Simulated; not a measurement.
# SeRb2Cl6, PBE: a self-consistent calculation at fixed positions

Program: an electronic-structure code (development build), plane waves with its own PAW datasets. The cell is a slab in vacuum. It was generated, and needn't be a real material.

## Input

Lengths are in Å, energies in eV and positions fractional. Keys for the starting density, mixing and convergence are left out.

```yaml
crystal:
  lattice:
    - [7.191673, 0.0, 0.0]
    - [3.622736, 6.176152, 0.0]
    - [0.0, 0.0, 19.84626797]
  atoms:
    - { symbol: Se, position: [0.186675, 0.156517, 0.52052348] }
    - { symbol: Rb, position: [0.507855, 0.504603, 0.57116845] }
    - { symbol: Rb, position: [0.814474, 0.863453, 0.41798292] }
    - { symbol: Cl, position: [0.351708, 0.330458, 0.43043584] }
    - { symbol: Cl, position: [0.979885, 0.481588, 0.58201708] }
    - { symbol: Cl, position: [0.982254, 0.042935, 0.57311809] }
    - { symbol: Cl, position: [0.345081, 0.832193, 0.426585] }
    - { symbol: Cl, position: [0.453222, 0.991216, 0.56893505] }
    - { symbol: Cl, position: [0.860801, 0.308432, 0.4310172] }
kpoints:
  mp_grid: { grid: [3, 3, 1], shift: [0.0, 0.0, 0.0] }
magnetization:
  spin_polarized: false
scf:
  occupations: { method: fermi_dirac }
hamiltonian:
  pseudopotentials: { kind: paw }
  xc: pbe
basis:
  ecutwfc: 420
efield:
  axis: 3
  dipole_correction: true
```

## Result

- Free energy: -18488.2474 eV per cell, -2054.2497 eV per atom (its zero depends on the PAW datasets)
- Energy extrapolated to zero smearing: -18488.2456 eV per cell
- Valence electrons: 76
- k-points at the start of the run: 5
- Spin: not polarised

Electrons near each atom are the smooth valence density's integral over a sphere (radii in Å: Se 1.40, Rb 1.40, Cl 1.28). The spheres may overlap, only waves up to 11 Å⁻¹ are summed, and the values aren't ionic charges.

| Atom | Electrons |
|---|---|
| Se 1 | 15.28 |
| Rb 2 | 7.44 |
| Rb 3 | 7.43 |
| Cl 4 | 6.11 |
| Cl 5 | 6.19 |
| Cl 6 | 6.22 |
| Cl 7 | 6.10 |
| Cl 8 | 6.52 |
| Cl 9 | 6.16 |

Long-wave Fourier components of the smooth valence density, as the integral over the cell of the density times exp(-iG·r), in electrons:

| h k l | d, Å | Re | Im |
|---|---|---|---|
| 0 0 1 | 19.846 | -68.4 | 1.82 |
| 0 0 2 | 9.923 | 48.3 | -3.50 |
| 0 0 3 | 6.615 | -22.5 | 4.95 |
| 1 1 0 | 6.227 | -6.12 | -15.7 |
| 1 0 0 | 6.203 | 4.45 | -11.7 |
| 0 1 0 | 6.176 | 8.84 | -14.0 |
| 1 1 1 | 5.941 | 10.4 | 14.8 |
| 1 1 -1 | 5.941 | 1.52 | 15.6 |
| 1 0 1 | 5.921 | -1.73 | 12.8 |
| 1 0 -1 | 5.921 | -6.50 | 10.8 |
| 0 1 1 | 5.897 | -6.00 | 12.4 |
| 0 1 -1 | 5.897 | -11.1 | 15.1 |
| 1 1 2 | 5.274 | -13.3 | -12.7 |
| 1 1 -2 | 5.274 | 2.22 | -14.4 |

This state isn't known to be the ground state.
